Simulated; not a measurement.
# LuKSe2, r2SCAN: a self-consistent calculation at fixed positions

Program: an electronic-structure code (development build), plane waves with its own PAW datasets. The cell is a known structure type with other elements put in, at an estimated volume. It was generated, and needn't be a real material.

## Input

Lengths are in Å, energies in eV and positions fractional. Keys for the starting density, mixing and convergence are left out.

```yaml
crystal:
  lattice:
    - [4.131348, 0.0, 0.0]
    - [-2.065674, 3.577858, 0.0]
    - [-2.065674, 1.192619, 7.626966]
  atoms:
    - { symbol: Lu, position: [0.5, 0.5, 0.5] }
    - { symbol: K, position: [0.0, 0.0, 0.0] }
    - { symbol: Se, position: [0.23369, 0.76631, 0.70107] }
    - { symbol: Se, position: [0.76631, 0.23369, 0.29893] }
kpoints:
  mp_grid: { grid: [5, 5, 3], shift: [0.0, 0.0, 0.0] }
magnetization:
  spin_polarized: false
scf:
  occupations: { method: fermi_dirac }
  lower_state_search: "off"
hamiltonian:
  pseudopotentials: { kind: paw }
  xc: r2scan
basis:
  ecutwfc: 500
```

## Result

- Free energy: -27250.3835 eV per cell, -6812.5959 eV per atom (its zero depends on the PAW datasets)
- Energy extrapolated to zero smearing: -27250.3835 eV per cell
- Valence electrons: 66
- k-points at the start of the run: 24
- Spin: not polarised

Electrons near each atom are the smooth valence density's integral over a sphere (radii in Å: Lu 1.40, K 1.40, Se 1.40). The spheres may overlap, only waves up to 11 Å⁻¹ are summed, and the values aren't ionic charges.

| Atom | Electrons |
|---|---|
| Lu 1 | 22.75 |
| K 2 | 7.84 |
| Se 3 | 15.17 |
| Se 4 | 15.17 |

Long-wave Fourier components of the smooth valence density, as its integral over the cell times exp(-iG·r), in electrons:

| h k l | d, Å | Re | Im |
|---|---|---|---|
| 0 0 1 | 7.627 | -24.3 | 0.00 |
| 0 0 2 | 3.813 | 4.75 | 0.00 |
| 0 1 0 | 3.535 | -10.4 | 0.00 |
| 1 0 0 | 3.535 | -10.4 | 0.00 |
| 1 -1 -1 | 3.535 | -10.4 | 0.00 |
| 0 1 1 | 3.415 | 0.71 | 0.00 |
| 1 0 -1 | 3.415 | 0.71 | 0.00 |
| 1 -1 0 | 3.415 | 0.71 | 0.00 |
| 1 0 1 | 3.033 | 42.6 | 0.00 |
| 1 -1 -2 | 3.033 | 42.6 | 0.00 |
| 0 1 -1 | 3.033 | 42.6 | 0.00 |
| 0 1 2 | 2.819 | -1.48 | 0.00 |
| 1 0 -2 | 2.819 | -1.48 | 0.00 |
| 1 -1 1 | 2.819 | -1.48 | 0.00 |

This state isn't known to be the ground state.
